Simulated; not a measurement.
# Zr2Cr4, HSE06: a self-consistent calculation at fixed positions

Program: an electronic-structure code (development build), plane waves with its own PAW datasets. The cell is strained, with displaced atoms. It was generated, and needn't be a real material.

## Input

Lengths are in Å, energies in eV and positions fractional. Keys for the starting density, mixing and convergence are left out.

```yaml
crystal:
  lattice:
    - [-0.152922, 3.687892, 3.70101]
    - [3.470986, 0.042593, 3.505495]
    - [3.697026, 3.718417, -0.183447]
  atoms:
    - { symbol: Zr, position: [0.007761, 0.984648, 0.017602] }
    - { symbol: Zr, position: [0.275334, 0.225495, 0.251978] }
    - { symbol: Cr, position: [0.62701, 0.626203, 0.623112], spin: 3.0 }
    - { symbol: Cr, position: [0.137137, 0.591847, 0.642951], spin: 3.0 }
    - { symbol: Cr, position: [0.641457, 0.617292, 0.13778], spin: 3.0 }
    - { symbol: Cr, position: [0.630016, 0.143424, 0.640006], spin: 3.0 }
kpoints:
  mp_grid: { grid: [4, 5, 4], shift: [0, 0, 0] }
magnetization:
  spin_polarized: true
scf:
  occupations: { method: gaussian, width: 0.0315 }
hamiltonian:
  pseudopotentials: { kind: paw }
  xc: hse06
basis:
  ecutwfc: 420
```

## Result

- Free energy: -21877.1944 eV per cell, -3646.1991 eV per atom (its zero depends on the PAW datasets)
- Energy extrapolated to zero smearing: -21877.1941 eV per cell
- Valence electrons: 80
- k-points at the start of the run: 42
- Spin: collinear
- Total spin moment of the cell: about 0.0 μB

Electrons near each atom are the smooth valence density's integral over a sphere (radii in Å: Zr 1.40, Cr 1.40). The spheres may overlap, only waves up to 11 Å⁻¹ are summed, and the values aren't ionic charges. The spin moments are the program's own, from other spheres that don't overlap.

| Atom | Electrons | Spin moment, μB |
|---|---|---|
| Zr 1 | 10.03 | 0.01 |
| Zr 2 | 10.04 | -0.01 |
| Cr 3 | 13.56 | 3.03 |
| Cr 4 | 13.49 | 3.18 |
| Cr 5 | 13.49 | -3.25 |
| Cr 6 | 13.59 | -3.02 |

Long-wave Fourier components of the smooth valence density, as the integral over the cell of the density times exp(-iG·r), in electrons:

| h k l | d, Å | Re | Im |
|---|---|---|---|
| 0 0 1 | 4.415 | -6.97 | 7.76 |
| 1 0 0 | 4.366 | -8.57 | 8.06 |
| 1 1 1 | 4.130 | -10.1 | -5.23 |
| 0 1 0 | 4.066 | -9.34 | 5.65 |
| 1 0 1 | 3.681 | 2.62 | -0.18 |
| 1 1 0 | 3.680 | -0.65 | 0.19 |
| 0 1 1 | 3.645 | 3.71 | -1.35 |
| 1 0 -1 | 2.734 | 10.4 | -0.20 |
| 1 1 2 | 2.617 | 9.43 | -2.82 |
| 2 1 1 | 2.609 | 9.05 | -5.04 |
| 0 1 -1 | 2.596 | 9.07 | 3.41 |
| 1 -1 0 | 2.564 | 9.52 | -1.84 |
| 1 2 1 | 2.466 | 9.23 | 4.84 |
| 1 1 -1 | 2.284 | 15.8 | -12.6 |

This state isn't known to be the ground state.
